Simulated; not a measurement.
# B2I6, B3LYP: a self-consistent calculation at fixed positions

Program: an electronic-structure code (development build), plane waves with its own PAW datasets. The cell matches entry 1511187 of the Crystallography Open Database, at 1.028 times its volume per atom.

## Input

Lengths are in Å, energies in eV and positions fractional. Keys for the starting density, mixing and convergence are left out.

```yaml
crystal:
  lattice:
    - [3.530805, 6.115531, 0.0]
    - [-3.530805, 6.115531, 0.0]
    - [0.0, 0.0, 7.328972]
  atoms:
    - { symbol: B, position: [0.6667, 0.6666, 0.25] }
    - { symbol: B, position: [0.3334, 0.3333, 0.75] }
    - { symbol: I, position: [0.35498, 0.96175, 0.25] }
    - { symbol: I, position: [0.03825, 0.31673, 0.75] }
    - { symbol: I, position: [0.68327, 0.35498, 0.25] }
    - { symbol: I, position: [0.64502, 0.03825, 0.75] }
    - { symbol: I, position: [0.96175, 0.68327, 0.25] }
    - { symbol: I, position: [0.31673, 0.64502, 0.75] }
kpoints:
  mp_grid: { grid: [2, 2, 2], shift: [0, 0, 0] }
magnetization:
  spin_polarized: false
scf:
  occupations: { method: gaussian, width: 0.0316 }
hamiltonian:
  pseudopotentials: { kind: paw }
  xc: b3lyp
basis:
  ecutwfc: 420
```

## Result

The hybrid ran on the mesh above. Its free energy and density were then corrected to a 3×3×3 mesh, by adding the change that a BLYP run showed between the two meshes.

- Free energy: -45484.6143 eV per cell, -5685.5768 eV per atom (its zero depends on the PAW datasets)
- Valence electrons: 108
- k-points at the start of the run: 8
- Spin: not polarised

Electrons near each atom are the smooth valence density's integral over a sphere (radii in Å: B 1.15, I 1.40). The spheres may overlap, only waves up to 11 Å⁻¹ are summed, and the values aren't ionic charges.

| Atom | Electrons |
|---|---|
| B 1 | 2.74 |
| B 2 | 2.74 |
| I 3 | 15.14 |
| I 4 | 15.14 |
| I 5 | 15.14 |
| I 6 | 15.14 |
| I 7 | 15.14 |
| I 8 | 15.14 |

Long-wave Fourier components of the smooth valence density, as its integral over the cell times exp(-iG·r), in electrons:

| h k l | d, Å | Re | Im |
|---|---|---|---|
| 0 1 0 | 6.115 | -3.80 | 0.00 |
| 1 0 0 | 6.115 | -3.79 | 0.00 |
| 1 1 0 | 6.115 | -3.79 | 0.00 |
| 0 1 1 | 4.696 | 13.2 | 0.00 |
| 0 1 -1 | 4.696 | -13.2 | 0.00 |
| 1 0 1 | 4.696 | 13.2 | 0.00 |
| 1 0 -1 | 4.696 | -13.2 | 0.00 |
| 1 1 1 | 4.696 | -13.2 | 0.00 |
| 1 1 -1 | 4.696 | 13.2 | 0.00 |
| 0 0 2 | 3.664 | -73.6 | 0.00 |
| 1 -1 0 | 3.531 | -29.7 | 0.00 |
| 1 2 0 | 3.531 | -29.7 | 0.00 |
| 2 1 0 | 3.531 | -29.7 | 0.00 |
| 1 -1 1 | 3.181 | -52.8 | 0.00 |

This state isn't known to be the ground state.
